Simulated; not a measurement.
# AlP, PBE: a self-consistent calculation at fixed positions

Program: an electronic-structure code (development build), plane waves with its own PAW datasets. The cell is a known structure type with other elements put in, at an estimated volume. It was generated, and needn't be a real material.

## Input

Lengths are in Å, energies in eV and positions fractional. Keys for the starting density, mixing and convergence are left out.

```yaml
crystal:
  lattice:
    - [0.0, 2.583926, 2.583926]
    - [2.583926, 0.0, 2.583926]
    - [2.583926, 2.583926, 0.0]
  atoms:
    - { symbol: Al, position: [0.5, 0.5, 0.5] }
    - { symbol: P, position: [0.0, 0.0, 0.0] }
kpoints:
  mp_grid: { grid: [6, 6, 6], shift: [0.0, 0.0, 0.0] }
magnetization:
  spin_polarized: false
scf:
  occupations: { method: fermi_dirac }
  lower_state_search: "off"
hamiltonian:
  pseudopotentials: { kind: paw }
  xc: pbe
basis:
  ecutwfc: 420
```

## Result

- Free energy: -1293.8221 eV per cell, -646.9111 eV per atom (its zero depends on the PAW datasets)
- Energy extrapolated to zero smearing: -1293.8037 eV per cell
- Valence electrons: 8
- k-points at the start of the run: 16
- Spin: not polarised

Electrons near each atom are the smooth valence density's integral over a sphere (radii in Å: Al 1.40, P 1.39). The spheres may overlap, only waves up to 11 Å⁻¹ are summed, and the values aren't ionic charges.

| Atom | Electrons |
|---|---|
| Al 1 | 2.04 |
| P 2 | 4.61 |

Long-wave Fourier components of the smooth valence density, as its integral over the cell times exp(-iG·r), in electrons:

| h k l | d, Å | Re | Im |
|---|---|---|---|
| 0 0 1 | 2.984 | 1.35 | 0.00 |
| 0 1 0 | 2.984 | 1.35 | 0.00 |
| 1 0 0 | 2.984 | 1.35 | 0.00 |
| 1 1 1 | 2.984 | 1.35 | 0.00 |
| 0 1 1 | 2.584 | 1.35 | 0.00 |
| 1 0 1 | 2.584 | 1.35 | 0.00 |
| 1 1 0 | 2.584 | 1.35 | 0.00 |
| 0 1 -1 | 1.827 | -0.09 | 0.00 |
| 1 0 -1 | 1.827 | -0.09 | 0.00 |
| 1 1 2 | 1.827 | -0.09 | 0.00 |
| 1 -1 0 | 1.827 | -0.09 | 0.00 |
| 1 2 1 | 1.827 | -0.09 | 0.00 |
| 2 1 1 | 1.827 | -0.09 | 0.00 |
| 0 1 2 | 1.558 | -0.05 | 0.00 |

This state isn't known to be the ground state.
